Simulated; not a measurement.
# S6PdTa2, RPBE: a self-consistent calculation at fixed positions

Program: an electronic-structure code (development build), plane waves with its own PAW datasets. The cell matches entry 4344384 of the Crystallography Open Database, at 0.973 times its volume per atom.

## Input

Lengths are in Å, energies in eV and positions fractional. Keys for the starting density, mixing and convergence are left out.

```yaml
crystal:
  lattice:
    - [0.0, 3.242069, 0.0]
    - [5.839589, -1.621035, 0.0]
    - [-1.558234, 1.621035, -8.903949]
  atoms:
    - { symbol: S, position: [0.01129, 0.78154, 0.75896] }
    - { symbol: S, position: [0.98871, 0.21846, 0.24104] }
    - { symbol: Pd, position: [0.0, 0.0, 0.0] }
    - { symbol: S, position: [0.78096, 0.68914, 0.12722] }
    - { symbol: S, position: [0.21904, 0.31086, 0.87278] }
    - { symbol: Ta, position: [0.31514, 0.92395, 0.29367] }
    - { symbol: Ta, position: [0.68486, 0.07605, 0.70633] }
    - { symbol: S, position: [0.34127, 0.22245, 0.53991] }
    - { symbol: S, position: [0.65873, 0.77755, 0.46009] }
kpoints:
  mp_grid: { grid: [6, 3, 2], shift: [0.0, 0.0, 0.0] }
magnetization:
  spin_polarized: false
scf:
  occupations: { method: cold, width: 0.1059 }
  lower_state_search: "off"
hamiltonian:
  pseudopotentials: { kind: paw }
  xc: rpbe
basis:
  ecutwfc: 420
```

## Result

- Free energy: -32310.3808 eV per cell, -3590.0423 eV per atom (its zero depends on the PAW datasets)
- Energy extrapolated to zero smearing: -32310.3795 eV per cell
- Valence electrons: 80
- k-points at the start of the run: 20
- Spin: not polarised

Electrons near each atom are the smooth valence density's integral over a sphere (radii in Å: S 1.32, Pd 1.40, Ta 1.40). The spheres may overlap, only waves up to 11 Å⁻¹ are summed, and the values aren't ionic charges.

| Atom | Electrons |
|---|---|
| S 1 | 5.48 |
| S 2 | 5.48 |
| Pd 3 | 17.59 |
| S 4 | 5.51 |
| S 5 | 5.51 |
| Ta 6 | 11.36 |
| Ta 7 | 11.36 |
| S 8 | 5.49 |
| S 9 | 5.49 |

Long-wave Fourier components of the smooth valence density, as its integral over the cell times exp(-iG·r), in electrons:

| h k l | d, Å | Re | Im |
|---|---|---|---|
| 0 0 1 | 8.904 | 8.22 | 0.00 |
| 0 1 0 | 5.752 | 34.3 | 0.00 |
| 0 1 -1 | 5.263 | -1.52 | 0.00 |
| 0 1 1 | 4.492 | 14.3 | 0.00 |
| 0 0 2 | 4.452 | -2.26 | 0.00 |
| 0 1 -2 | 3.857 | 2.29 | 0.00 |
| 0 1 2 | 3.259 | -0.10 | 0.00 |
| 1 0 0 | 3.098 | 10.0 | 0.00 |
| 1 -1 1 | 3.098 | 10.0 | 0.00 |
| 1 0 1 | 3.050 | 10.7 | 0.00 |
| 1 -1 0 | 3.050 | 10.7 | 0.00 |
| 0 0 3 | 2.968 | 12.5 | 0.00 |
| 0 2 -1 | 2.886 | 5.01 | 0.00 |
| 0 2 0 | 2.876 | 5.91 | 0.00 |

This state isn't known to be the ground state.
